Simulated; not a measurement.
# Ho2F2S2, B3LYP5: a self-consistent calculation at fixed positions

Program: an electronic-structure code (development build), plane waves with its own PAW datasets. The cell is a known structure type with other elements put in, at an estimated volume. It was generated, and needn't be a real material.

## Input

Lengths are in Å, energies in eV and positions fractional. Keys for the starting density, mixing and convergence are left out.

```yaml
crystal:
  lattice:
    - [3.853185, 0.0, 0.0]
    - [0.0, 3.853185, 0.0]
    - [0.0, 0.0, 6.774416]
  atoms:
    - { symbol: Ho, position: [0.25, 0.25, 0.2303], spin: 4.0 }
    - { symbol: Ho, position: [0.75, 0.75, 0.7697], spin: 4.0 }
    - { symbol: F, position: [0.75, 0.25, 0.0] }
    - { symbol: F, position: [0.25, 0.75, 0.0] }
    - { symbol: S, position: [0.25, 0.25, 0.6478] }
    - { symbol: S, position: [0.75, 0.75, 0.3522] }
kpoints:
  mp_grid: { grid: [3, 3, 2], shift: [0, 0, 0] }
magnetization:
  spin_polarized: true
scf:
  occupations: { method: cold, width: 0.02 }
hamiltonian:
  pseudopotentials: { kind: paw }
  xc: b3lyp5
basis:
  ecutwfc: 420
```

## Result

The hybrid ran on the mesh above. Its free energy and density were then corrected to a 5×5×3 mesh, by adding the change that a BLYP run showed between the two meshes.

- Free energy: -26092.7927 eV per cell, -4348.7988 eV per atom (its zero depends on the PAW datasets)
- Valence electrons: 68
- Spin: collinear
- Total spin moment of the cell: about 8.0 μB

Electrons near each atom are the smooth valence density's integral over a sphere (radii in Å: Ho 1.40, F 0.96, S 1.32). The spheres may overlap, only waves up to 11 Å⁻¹ are summed, and the values aren't ionic charges. The spin moments are the program's own, from other spheres that don't overlap.

| Atom | Electrons | Spin moment, μB |
|---|---|---|
| Ho 1 | 18.60 | 3.97 |
| Ho 2 | 18.60 | 3.97 |
| F 3 | 6.76 | 0.00 |
| F 4 | 6.76 | 0.00 |
| S 5 | 5.49 | 0.00 |
| S 6 | 5.49 | 0.00 |

Long-wave Fourier components of the smooth valence density, as its integral over the cell times exp(-iG·r), in electrons:

| h k l | d, Å | Re | Im |
|---|---|---|---|
| 0 0 1 | 6.774 | 11.7 | 0.00 |
| 0 0 2 | 3.387 | -18.2 | 0.00 |
| 0 1 1 | 3.349 | -23.2 | 0.00 |
| 0 1 -1 | 3.349 | 23.2 | 0.00 |
| 1 0 1 | 3.349 | -23.2 | 0.00 |
| 1 0 -1 | 3.349 | 23.2 | 0.00 |
| 1 1 0 | 2.725 | -19.0 | 0.00 |
| 1 -1 0 | 2.725 | 19.0 | 0.00 |
| 0 1 2 | 2.544 | -9.45 | 0.00 |
| 0 1 -2 | 2.544 | 9.45 | 0.00 |
| 1 0 2 | 2.544 | -9.45 | 0.00 |
| 1 0 -2 | 2.544 | 9.45 | 0.00 |
| 1 1 1 | 2.528 | 9.33 | 0.00 |
| 1 1 -1 | 2.528 | 9.33 | 0.00 |

This state isn't known to be the ground state. A hybrid can settle in a wrong state on a partly filled d or f shell, so these values are doubtful.
